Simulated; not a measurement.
# Pb2Ga2Sb4As, a composed functional: a self-consistent calculation at fixed positions

Program: an electronic-structure code (development build), plane waves with its own PAW datasets. The cell is a crystal's, with a point defect. It was generated, and needn't be a real material.

## Input

Lengths are in Å, energies in eV and positions fractional. Keys for the starting density, mixing and convergence are left out.

```yaml
crystal:
  lattice:
    - [4.360432, -0.03298, -0.063204]
    - [2.264769, -11.176893, -0.206514]
    - [0.063544, -0.068592, -4.500356]
  atoms:
    - { symbol: Pb, position: [0.150204, 0.716905, 0.743064] }
    - { symbol: Pb, position: [0.882384, 0.264905, 0.231141] }
    - { symbol: Ga, position: [0.166553, 0.000629, 0.98458] }
    - { symbol: Ga, position: [0.834334, 0.004079, 0.483193] }
    - { symbol: Sb, position: [0.441257, 0.182397, 0.708939] }
    - { symbol: Sb, position: [0.612511, 0.802394, 0.276792] }
    - { symbol: Sb, position: [0.759346, 0.506639, 0.735121] }
    - { symbol: Sb, position: [0.262862, 0.506652, 0.262578] }
    - { symbol: As, position: [0.676863, 0.62177, 0.173045] }
kpoints:
  mp_grid: { grid: [4, 2, 4], shift: [0.0, 0.0, 0.5] }
magnetization:
  spin_polarized: false
scf:
  occupations: { method: fermi_dirac, width: 0.1258 }
  lower_state_search: "off"
hamiltonian:
  pseudopotentials: { kind: paw }
  xc: { exchange: { rpbe: 0.58, pbe: 0.42 }, correlation: pbe }
basis:
  ecutwfc: 420
```

## Result

- Free energy: -62214.1051 eV per cell, -6912.6783 eV per atom (its zero depends on the PAW datasets)
- Energy extrapolated to zero smearing: -62214.0077 eV per cell
- Valence electrons: 129
- k-points at the start of the run: 16
- Spin: not polarised

Electrons near each atom are the smooth valence density's integral over a sphere (radii in Å: Pb 1.40, Ga 1.40, Sb 1.40, As 1.40). The spheres may overlap, only waves up to 11 Å⁻¹ are summed, and the values aren't ionic charges.

| Atom | Electrons |
|---|---|
| Pb 1 | 12.05 |
| Pb 2 | 11.95 |
| Ga 3 | 11.85 |
| Ga 4 | 11.96 |
| Sb 5 | 13.13 |
| Sb 6 | 13.55 |
| Sb 7 | 13.28 |
| Sb 8 | 13.28 |
| As 9 | 15.05 |

Long-wave Fourier components of the smooth valence density, as its integral over the cell times exp(-iG·r), in electrons:

| h k l | d, Å | Re | Im |
|---|---|---|---|
| 0 1 0 | 11.156 | -7.32 | 11.1 |
| 0 2 0 | 5.578 | 8.67 | -20.1 |
| 0 0 1 | 4.497 | -0.36 | -11.1 |
| 1 1 0 | 4.290 | 2.51 | -10.1 |
| 1 0 0 | 4.266 | -0.74 | 12.6 |
| 0 1 1 | 4.216 | 4.34 | 10.6 |
| 0 1 -1 | 4.128 | -12.1 | -4.06 |
| 1 2 0 | 3.784 | 10.5 | 4.58 |
| 1 -1 0 | 3.737 | 9.18 | -2.08 |
| 0 3 0 | 3.719 | -3.77 | 8.86 |
| 0 2 1 | 3.555 | 9.50 | -1.86 |
| 0 2 -1 | 3.450 | -7.52 | -4.73 |
| 1 1 1 | 3.158 | -10.2 | -19.5 |
| 1 3 0 | 3.141 | 12.6 | 1.37 |

This state isn't known to be the ground state.
